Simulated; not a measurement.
# Hf2Ni6, r2SCAN with spin-orbit coupling: a self-consistent calculation at fixed positions

Program: an electronic-structure code (development build), plane waves with its own PAW datasets. The cell is a known structure type with other elements put in, at an estimated volume. It was generated, and needn't be a real material.

## Input

Lengths are in Å, energies in eV and positions fractional. Keys for the starting density, mixing and convergence are left out.

```yaml
crystal:
  lattice:
    - [5.301612, 0.0, 0.0]
    - [-2.650806, 4.591334, 0.0]
    - [0.0, 0.0, 4.254636]
  atoms:
    - { symbol: Hf, position: [0.3333, 0.6667, 0.25] }
    - { symbol: Hf, position: [0.6666, 0.3333, 0.75] }
    - { symbol: Ni, position: [0.8373, 0.6746, 0.25] }
    - { symbol: Ni, position: [0.1627, 0.8373, 0.75] }
    - { symbol: Ni, position: [0.3254, 0.1627, 0.25] }
    - { symbol: Ni, position: [0.1627, 0.3254, 0.75] }
    - { symbol: Ni, position: [0.8373, 0.1627, 0.25] }
    - { symbol: Ni, position: [0.6746, 0.8373, 0.75] }
kpoints:
  mp_grid: { grid: [4, 4, 4], shift: [0.0, 0.0, 0.5] }
magnetization:
  noncollinear: true
  spin_orbit: true
scf:
  occupations: { method: cold, width: 0.0387 }
hamiltonian:
  pseudopotentials: { kind: paw_fr }
  xc: r2scan
basis:
  ecutwfc: 500
```

## Result

- Free energy: -66481.3687 eV per cell, -8310.1711 eV per atom (its zero depends on the PAW datasets)
- Energy extrapolated to zero smearing: -66481.3677 eV per cell
- Valence electrons: 160
- k-points at the start of the run: 14
- Spin: spinor wavefunctions, with every site's spin moment under 0.01 μB

Electrons near each atom are the smooth valence density's integral over a sphere (radii in Å: Hf 1.40, Ni 1.38). The spheres may overlap, only waves up to 11 Å⁻¹ are summed, and the values aren't ionic charges.

| Atom | Electrons |
|---|---|
| Hf 1 | 24.22 |
| Hf 2 | 24.22 |
| Ni 3 | 17.93 |
| Ni 4 | 17.93 |
| Ni 5 | 17.93 |
| Ni 6 | 17.93 |
| Ni 7 | 17.93 |
| Ni 8 | 17.93 |

Long-wave Fourier components of the smooth valence density, as its integral over the cell times exp(-iG·r), in electrons:

| h k l | d, Å | Re | Im |
|---|---|---|---|
| 0 1 0 | 4.591 | -2.87 | 0.00 |
| 1 0 0 | 4.591 | -2.89 | -0.01 |
| 1 -1 0 | 4.591 | -2.89 | -0.01 |
| 0 1 1 | 3.121 | 8.15 | 0.00 |
| 0 1 -1 | 3.121 | -8.15 | 0.00 |
| 1 0 1 | 3.121 | -8.14 | -0.01 |
| 1 0 -1 | 3.121 | 8.14 | 0.01 |
| 1 -1 1 | 3.121 | 8.14 | 0.01 |
| 1 -1 -1 | 3.121 | -8.14 | -0.01 |
| 1 1 0 | 2.651 | 6.40 | 0.01 |
| 1 -2 0 | 2.651 | 6.40 | 0.01 |
| 2 -1 0 | 2.651 | 6.40 | 0.02 |
| 0 2 0 | 2.296 | -48.9 | 0.00 |
| 2 0 0 | 2.296 | -48.8 | -0.01 |

This state isn't known to be the ground state.
